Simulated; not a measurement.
# RuNaO2, PBE: a self-consistent calculation at fixed positions

Program: an electronic-structure code (development build), plane waves with its own PAW datasets. The cell is strained, with displaced atoms. It was generated, and needn't be a real material.

## Input

Lengths are in Å, energies in eV and positions fractional. Keys for the starting density, mixing and convergence are left out.

```yaml
crystal:
  lattice:
    - [1.529004, 2.640526, 0.047219]
    - [-1.551248, 2.653368, 0.018603]
    - [0.059534, -1.695411, 5.662075]
  atoms:
    - { symbol: Ru, position: [0.497547, 0.508493, 0.477496] }
    - { symbol: Na, position: [0.038483, 0.976998, 0.998305] }
    - { symbol: O, position: [0.32256, 0.140643, 0.690228] }
    - { symbol: O, position: [0.803402, 0.718616, 0.274615] }
kpoints:
  mp_grid: { grid: [7, 7, 3], shift: [0.0, 0.0, 0.0] }
magnetization:
  spin_polarized: false
scf:
  occupations: { method: fermi_dirac }
  lower_state_search: "off"
hamiltonian:
  pseudopotentials: { kind: paw }
  xc: pbe
basis:
  ecutwfc: 420
```

## Result

- Free energy: -8498.8210 eV per cell, -2124.7053 eV per atom (its zero depends on the PAW datasets)
- Energy extrapolated to zero smearing: -8498.7527 eV per cell
- Valence electrons: 37
- k-points at the start of the run: 74
- Spin: not polarised

Electrons near each atom are the smooth valence density's integral over a sphere (radii in Å: Ru 1.40, Na 1.40, O 0.95). The spheres may overlap, only waves up to 11 Å⁻¹ are summed, and the values aren't ionic charges.

| Atom | Electrons |
|---|---|
| Ru 1 | 15.35 |
| Na 2 | 8.43 |
| O 3 | 5.66 |
| O 4 | 5.67 |

Long-wave Fourier components of the smooth valence density, as the integral over the cell of the density times exp(-iG·r), in electrons:

| h k l | d, Å | Re | Im |
|---|---|---|---|
| 0 0 1 | 5.682 | -8.35 | -2.15 |
| 0 0 2 | 2.841 | 7.91 | 1.04 |
| 0 1 0 | 2.638 | -0.41 | 2.18 |
| 1 0 0 | 2.632 | -2.76 | -1.43 |
| 1 1 -1 | 2.605 | -1.35 | 0.76 |
| 0 1 -1 | 2.552 | 6.68 | -3.36 |
| 1 1 0 | 2.545 | 6.57 | -1.27 |
| 1 0 -1 | 2.512 | 7.45 | 1.06 |
| 1 0 1 | 2.281 | 19.3 | -2.15 |
| 0 1 1 | 2.260 | 17.9 | 4.74 |
| 1 1 -2 | 2.224 | 18.5 | -3.95 |
| 1 1 1 | 2.116 | 1.84 | -0.72 |
| 0 1 -2 | 2.107 | 1.21 | 3.17 |
| 1 0 -2 | 2.065 | 2.12 | -1.79 |

This state isn't known to be the ground state.
